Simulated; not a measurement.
# Cu5Gd, PBE: a self-consistent calculation at fixed positions

Program: an electronic-structure code (development build), plane waves with its own PAW datasets. The cell matches entry 2311047 of the Crystallography Open Database, at 1.022 times its volume per atom.

## Input

Lengths are in Å, energies in eV and positions fractional. Keys for the starting density, mixing and convergence are left out.

```yaml
crystal:
  lattice:
    - [5.05500617, 0.0, 0.0]
    - [-2.52750308, 4.37776831, 0.0]
    - [0.0, 0.0, 4.14736158]
  atoms:
    - { symbol: Cu, position: [0.3333, 0.6667, 0.0] }
    - { symbol: Cu, position: [0.6666, 0.3333, 0.0] }
    - { symbol: Gd, position: [0.0, 0.0, 0.0] }
    - { symbol: Cu, position: [0.5, 0.0, 0.5] }
    - { symbol: Cu, position: [0.5, 0.5, 0.5] }
    - { symbol: Cu, position: [0.0, 0.5, 0.5] }
kpoints:
  mp_grid: { grid: [4, 4, 4], shift: [0.0, 0.0, 0.0] }
magnetization:
  spin_polarized: true
scf:
  occupations: { method: fermi_dirac, width: 0.061 }
hamiltonian:
  pseudopotentials: { kind: paw }
  xc: pbe
basis:
  ecutwfc: 420
```

## Result

- Free energy: -42459.1803 eV per cell, -7076.5301 eV per atom (its zero depends on the PAW datasets)
- Energy extrapolated to zero smearing: -42459.1499 eV per cell
- Valence electrons: 113
- k-points at the start of the run: 21
- Spin: collinear
- Total spin moment of the cell: about 7.6 μB

Electrons near each atom are the smooth valence density's integral over a sphere (radii in Å: Cu 1.40, Gd 1.40). The spheres may overlap, only waves up to 11 Å⁻¹ are summed, and the values aren't ionic charges. The spin moments are the program's own, from other spheres that don't overlap.

| Atom | Electrons | Spin moment, μB |
|---|---|---|
| Cu 1 | 18.75 | 0.03 |
| Cu 2 | 18.75 | 0.03 |
| Gd 3 | 15.74 | 7.01 |
| Cu 4 | 18.79 | 0.05 |
| Cu 5 | 18.79 | 0.05 |
| Cu 6 | 18.79 | 0.05 |

Long-wave Fourier components of the smooth valence density, as its integral over the cell times exp(-iG·r), in electrons:

| h k l | d, Å | Re | Im |
|---|---|---|---|
| 0 1 0 | 4.378 | -19.8 | 0.00 |
| 1 0 0 | 4.378 | -19.8 | -0.01 |
| 1 -1 0 | 4.378 | -19.8 | -0.01 |
| 0 0 1 | 4.147 | -3.29 | 0.00 |
| 0 1 1 | 3.011 | 10.4 | 0.00 |
| 0 1 -1 | 3.011 | 10.4 | 0.00 |
| 1 0 1 | 3.011 | 10.4 | 0.00 |
| 1 0 -1 | 3.011 | 10.4 | 0.00 |
| 1 -1 1 | 3.011 | 10.4 | 0.00 |
| 1 -1 -1 | 3.011 | 10.4 | 0.00 |
| 1 1 0 | 2.527 | 22.1 | 0.01 |
| 1 -2 0 | 2.527 | 22.1 | 0.01 |
| 2 -1 0 | 2.527 | 22.1 | 0.02 |
| 0 2 0 | 2.189 | 31.7 | 0.00 |

This state isn't known to be the ground state.
